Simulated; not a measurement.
# YSi2Ir2, r2SCAN: a self-consistent calculation at fixed positions

Program: an electronic-structure code (development build), plane waves with its own PAW datasets. The cell is a crystal's, with a point defect. It was generated, and needn't be a real material.

## Input

Lengths are in Å, energies in eV and positions fractional. Keys for the starting density, mixing and convergence are left out.

```yaml
crystal:
  lattice:
    - [-0.018321, 4.054692, 0.014053]
    - [4.016322, -0.018321, 0.00207]
    - [1.996469, 2.001002, -4.910978]
  atoms:
    - { symbol: "Y", position: [0.99276, 0.992014, 0.038574] }
    - { symbol: Si, position: [0.720651, 0.205012, 0.518759] }
    - { symbol: Ir, position: [0.234969, 0.811849, 0.526994] }
    - { symbol: Ir, position: [0.383204, 0.379035, 0.246752] }
    - { symbol: Si, position: [0.638101, 0.659973, 0.739913] }
kpoints:
  mp_grid: { grid: [5, 5, 4], shift: [0.0, 0.5, 0.0] }
magnetization:
  spin_polarized: false
scf:
  occupations: { method: fermi_dirac }
  lower_state_search: "off"
hamiltonian:
  pseudopotentials: { kind: paw }
  xc: r2scan
basis:
  ecutwfc: 500
```

## Result

- Free energy: -29036.4165 eV per cell, -5807.2833 eV per atom (its zero depends on the PAW datasets)
- Energy extrapolated to zero smearing: -29036.3812 eV per cell
- Valence electrons: 53
- k-points at the start of the run: 51
- Spin: not polarised

Electrons near each atom are the smooth valence density's integral over a sphere (radii in Å: Y 1.40, Si 1.40, Ir 1.40). The spheres may overlap, only waves up to 11 Å⁻¹ are summed, and the values aren't ionic charges.

| Atom | Electrons |
|---|---|
| Y 1 | 8.91 |
| Si 2 | 4.16 |
| Ir 3 | 16.78 |
| Ir 4 | 16.66 |
| Si 5 | 4.37 |

Long-wave Fourier components of the smooth valence density, as its integral over the cell times exp(-iG·r), in electrons:

| h k l | d, Å | Re | Im |
|---|---|---|---|
| 0 0 1 | 4.919 | -8.17 | -10.6 |
| 1 0 0 | 3.758 | -2.75 | -16.5 |
| 1 0 1 | 3.740 | -2.07 | 16.3 |
| 0 1 0 | 3.720 | 1.91 | 3.04 |
| 0 1 1 | 3.717 | -10.1 | -2.17 |
| 1 -1 0 | 2.866 | 5.98 | -4.51 |
| 1 1 1 | 2.840 | 5.80 | 2.41 |
| 1 0 -1 | 2.558 | 8.02 | 2.70 |
| 0 1 -1 | 2.541 | 8.21 | -12.2 |
| 1 0 2 | 2.541 | 8.19 | -3.82 |
| 0 1 2 | 2.539 | 15.5 | 9.24 |
| 1 -1 -1 | 2.481 | 11.2 | 13.3 |
| 1 -1 1 | 2.472 | 11.8 | -6.15 |
| 1 1 0 | 2.466 | 12.5 | 5.80 |

This state isn't known to be the ground state.
